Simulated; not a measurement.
# NdSn3, a composed functional: a self-consistent calculation at fixed positions

Program: an electronic-structure code (development build), plane waves with its own PAW datasets. The cell matches entry 1523883 of the Crystallography Open Database, at 1.034 times its volume per atom.

## Input

Lengths are in Å, energies in eV and positions fractional. Keys for the starting density, mixing and convergence are left out.

```yaml
crystal:
  lattice:
    - [4.758053, 0.0, 0.0]
    - [0.0, 4.758053, 0.0]
    - [0.0, 0.0, 4.758053]
  atoms:
    - { symbol: Nd, position: [0.0, 0.0, 0.0], spin: 3.0 }
    - { symbol: Sn, position: [0.0, 0.5, 0.5], spin: 0.0 }
    - { symbol: Sn, position: [0.5, 0.0, 0.5], spin: 0.0 }
    - { symbol: Sn, position: [0.5, 0.5, 0.0], spin: 0.0 }
kpoints:
  mp_grid: { grid: [4, 4, 4], shift: [0, 0, 0] }
magnetization:
  spin_polarized: true
scf:
  occupations: { method: gaussian, width: 0.0456 }
hamiltonian:
  pseudopotentials: { kind: paw }
  xc: { preset: r2scan0, exx: 0.163 }
basis:
  ecutwfc: 500
```

## Result

- Free energy: -25461.8248 eV per cell, -6365.4562 eV per atom (its zero depends on the PAW datasets)
- Energy extrapolated to zero smearing: -25461.8248 eV per cell
- Valence electrons: 56
- k-points at the start of the run: 10
- Spin: collinear
- Total spin moment of the cell: about 3.5 μB

Electrons near each atom are the smooth valence density's integral over a sphere (radii in Å: Nd 1.40, Sn 1.40). The spheres may overlap, only waves up to 11 Å⁻¹ are summed, and the values aren't ionic charges. The spin moments are the program's own, from other spheres that don't overlap.

| Atom | Electrons | Spin moment, μB |
|---|---|---|
| Nd 1 | 11.45 | 3.16 |
| Sn 2 | 12.20 | 0.05 |
| Sn 3 | 12.20 | 0.06 |
| Sn 4 | 12.20 | 0.05 |

Long-wave Fourier components of the smooth valence density, as its integral over the cell times exp(-iG·r), in electrons:

| h k l | d, Å | Re | Im |
|---|---|---|---|
| 0 0 1 | 4.758 | -1.07 | 0.00 |
| 0 1 0 | 4.758 | -1.07 | 0.00 |
| 1 0 0 | 4.758 | -1.07 | 0.00 |
| 0 1 1 | 3.365 | -1.62 | 0.00 |
| 0 1 -1 | 3.365 | -1.62 | 0.00 |
| 1 0 1 | 3.365 | -1.61 | 0.00 |
| 1 0 -1 | 3.365 | -1.63 | 0.00 |
| 1 1 0 | 3.365 | -1.62 | 0.00 |
| 1 -1 0 | 3.365 | -1.62 | 0.00 |
| 1 1 1 | 2.747 | 28.2 | 0.00 |
| 1 1 -1 | 2.747 | 28.2 | 0.00 |
| 1 -1 1 | 2.747 | 28.2 | 0.00 |
| 1 -1 -1 | 2.747 | 28.2 | 0.00 |
| 0 0 2 | 2.379 | 23.9 | 0.00 |

This state isn't known to be the ground state. A hybrid can settle in a wrong state on a partly filled d or f shell, so these values are doubtful.
